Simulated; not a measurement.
# In2Te4Zn, PBE: a self-consistent calculation at fixed positions

Program: an electronic-structure code (development build), plane waves with its own PAW datasets. The cell is a crystal's, with a point defect. It was generated, and needn't be a real material.

## Input

Lengths are in Å, energies in eV and positions fractional. Keys for the starting density, mixing and convergence are left out.

```yaml
crystal:
  lattice:
    - [-0.085626, 6.05036, -0.093504]
    - [6.055336, -0.085626, 0.262602]
    - [2.722339, 3.075841, -6.018129]
  atoms:
    - { symbol: In, position: [0.505426, 0.460769, 0.009153] }
    - { symbol: Te, position: [0.731242, 0.224588, 0.539845] }
    - { symbol: Zn, position: [0.987095, 0.026715, 0.998221] }
    - { symbol: In, position: [0.378847, 0.388129, 0.742657] }
    - { symbol: Te, position: [0.628193, 0.110307, 0.270959] }
    - { symbol: Te, position: [0.854896, 0.900598, 0.759258] }
    - { symbol: Te, position: [0.156545, 0.643673, 0.228987] }
kpoints:
  mp_grid: { grid: [4, 3, 3], shift: [0.5, 0.5, 0.0] }
magnetization:
  spin_polarized: false
scf:
  occupations: { method: fermi_dirac }
  lower_state_search: "off"
hamiltonian:
  pseudopotentials: { kind: paw }
  xc: pbe
basis:
  ecutwfc: 420
```

## Result

- Free energy: -42430.3171 eV per cell, -6061.4739 eV per atom (its zero depends on the PAW datasets)
- Energy extrapolated to zero smearing: -42430.2579 eV per cell
- Valence electrons: 102
- k-points at the start of the run: 18
- Spin: not polarised

Electrons near each atom are the smooth valence density's integral over a sphere (radii in Å: In 1.40, Te 1.40, Zn 1.40). The spheres may overlap, only waves up to 11 Å⁻¹ are summed, and the values aren't ionic charges.

| Atom | Electrons |
|---|---|
| In 1 | 11.72 |
| Te 2 | 14.44 |
| Zn 3 | 11.39 |
| In 4 | 11.71 |
| Te 5 | 14.28 |
| Te 6 | 14.33 |
| Te 7 | 14.15 |

Long-wave Fourier components of the smooth valence density, as its integral over the cell times exp(-iG·r), in electrons:

| h k l | d, Å | Re | Im |
|---|---|---|---|
| 0 0 1 | 6.084 | 8.93 | 0.46 |
| 0 1 0 | 5.602 | 6.69 | -14.7 |
| 1 0 1 | 5.478 | -3.51 | -10.7 |
| 1 0 0 | 5.353 | -3.10 | 15.6 |
| 0 1 1 | 5.232 | 0.89 | 13.1 |
| 1 -1 0 | 4.330 | 4.08 | 6.53 |
| 1 1 1 | 4.217 | 9.55 | -0.79 |
| 1 -1 1 | 3.673 | 26.4 | 37.5 |
| 1 1 0 | 3.532 | 31.5 | 43.8 |
| 0 1 -1 | 3.508 | -5.51 | 7.44 |
| 1 0 2 | 3.414 | 0.01 | 8.21 |
| 1 1 2 | 3.403 | 23.2 | -41.2 |
| 1 -1 -1 | 3.398 | 28.5 | -36.2 |
| 1 0 -1 | 3.324 | 10.1 | -12.0 |

This state isn't known to be the ground state.
